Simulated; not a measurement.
# Rh2P, r2SCAN with spin-orbit coupling: a self-consistent calculation at fixed positions

Program: an electronic-structure code (development build), plane waves with its own PAW datasets. The cell is strained, with displaced atoms. It was generated, and needn't be a real material.

## Input

Lengths are in Å, energies in eV and positions fractional. Keys for the starting density, mixing and convergence are left out.

```yaml
crystal:
  lattice:
    - [-0.001086, 2.687296, 2.638037]
    - [2.690523, -0.034896, 2.671847]
    - [2.705339, 2.735922, -0.049712]
  atoms:
    - { symbol: Rh, position: [0.256015, 0.285174, 0.20457], spin: 1, spin_axis: [0.70306, 0.71101, -0.01292] }
    - { symbol: Rh, position: [0.783051, 0.754688, 0.735405], spin: 1, spin_axis: [0.70306, 0.71101, -0.01292] }
    - { symbol: P, position: [0.04002, 0.996082, 0.959378] }
kpoints:
  mp_grid: { grid: [6, 6, 6], shift: [0.0, 0.0, 0.0] }
magnetization:
  noncollinear: true
  spin_orbit: true
scf:
  occupations: { method: fermi_dirac }
hamiltonian:
  pseudopotentials: { kind: paw_fr }
  xc: r2scan
basis:
  ecutwfc: 500
```

## Result

- Free energy: -13577.8852 eV per cell, -4525.9617 eV per atom (its zero depends on the PAW datasets)
- Energy extrapolated to zero smearing: -13577.8684 eV per cell
- Valence electrons: 39
- k-points at the start of the run: 216
- Spin: spinor wavefunctions, with every site's spin moment under 0.01 μB

Electrons near each atom are the smooth valence density's integral over a sphere (radii in Å: Rh 1.40, P 1.39). The spheres may overlap, only waves up to 11 Å⁻¹ are summed, and the values aren't ionic charges.

| Atom | Electrons |
|---|---|
| Rh 1 | 16.85 |
| Rh 2 | 16.87 |
| P 3 | 5.84 |

Long-wave Fourier components of the smooth valence density, as the integral over the cell of the density times exp(-iG·r), in electrons:

| h k l | d, Å | Re | Im |
|---|---|---|---|
| 0 0 1 | 3.164 | 4.04 | 0.90 |
| 0 1 0 | 3.141 | -0.20 | 0.32 |
| 1 0 0 | 3.089 | 3.65 | -0.69 |
| 1 1 1 | 3.087 | -0.05 | 0.17 |
| 1 0 1 | 2.728 | -17.9 | -1.28 |
| 0 1 1 | 2.698 | -18.2 | -0.82 |
| 1 1 0 | 2.679 | -17.4 | 4.46 |
| 0 1 -1 | 1.942 | 12.1 | -3.91 |
| 1 1 2 | 1.923 | 12.4 | 1.65 |
| 1 -1 0 | 1.914 | 12.4 | -0.03 |
| 1 0 -1 | 1.907 | 11.9 | -3.88 |
| 1 2 1 | 1.896 | 12.2 | -2.23 |
| 2 1 1 | 1.883 | 11.8 | -2.19 |
| 1 0 2 | 1.658 | -2.69 | -0.71 |

This state isn't known to be the ground state.
